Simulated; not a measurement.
# AuZn2Cu, r2SCAN: a self-consistent calculation at fixed positions

Program: an electronic-structure code (development build), plane waves with its own PAW datasets. The cell is strained, with displaced atoms. It was generated, and needn't be a real material.

## Input

Lengths are in Å, energies in eV and positions fractional. Keys for the starting density, mixing and convergence are left out.

```yaml
crystal:
  lattice:
    - [-0.091555, 3.067354, 3.226836]
    - [2.920837, 0.044617, 3.090664]
    - [2.948138, 2.958482, 0.017316]
  atoms:
    - { symbol: Au, position: [0.005369, 0.985103, 0.004656] }
    - { symbol: Zn, position: [0.278515, 0.243413, 0.237355] }
    - { symbol: Zn, position: [0.762258, 0.744653, 0.736432] }
    - { symbol: Cu, position: [0.524922, 0.486301, 0.498736] }
kpoints:
  mp_grid: { grid: [5, 5, 5], shift: [0.0, 0.5, 0.5] }
magnetization:
  spin_polarized: false
scf:
  occupations: { method: fermi_dirac, width: 0.0197 }
  lower_state_search: "off"
hamiltonian:
  pseudopotentials: { kind: paw }
  xc: r2scan
basis:
  ecutwfc: 500
```

## Result

- Free energy: -26446.6500 eV per cell, -6611.6625 eV per atom (its zero depends on the PAW datasets)
- Energy extrapolated to zero smearing: -26446.6495 eV per cell
- Valence electrons: 62
- k-points at the start of the run: 63
- Spin: not polarised

Electrons near each atom are the smooth valence density's integral over a sphere (radii in Å: Au 1.40, Zn 1.40, Cu 1.40). The spheres may overlap, only waves up to 11 Å⁻¹ are summed, and the values aren't ionic charges.

| Atom | Electrons |
|---|---|
| Au 1 | 18.12 |
| Zn 2 | 11.52 |
| Zn 3 | 11.53 |
| Cu 4 | 18.63 |

Long-wave Fourier components of the smooth valence density, as the integral over the cell of the density times exp(-iG·r), in electrons:

| h k l | d, Å | Re | Im |
|---|---|---|---|
| 1 0 0 | 3.635 | -2.95 | 2.12 |
| 1 1 1 | 3.492 | -1.39 | 1.37 |
| 0 0 1 | 3.467 | -2.40 | -0.51 |
| 0 1 0 | 3.430 | -2.30 | -0.10 |
| 1 1 0 | 3.145 | 9.82 | 1.26 |
| 1 0 1 | 2.987 | 9.25 | -2.14 |
| 0 1 1 | 2.978 | 9.40 | 0.10 |
| 2 1 1 | 2.222 | 33.9 | -4.58 |
| 1 0 -1 | 2.205 | 33.7 | -4.92 |
| 1 -1 0 | 2.131 | 32.5 | -6.06 |
| 1 2 1 | 2.123 | 32.9 | 1.63 |
| 0 1 -1 | 2.115 | 32.8 | 1.27 |
| 1 1 2 | 2.088 | 32.4 | 0.34 |
| 2 1 0 | 1.930 | -3.02 | 2.41 |

This state isn't known to be the ground state.
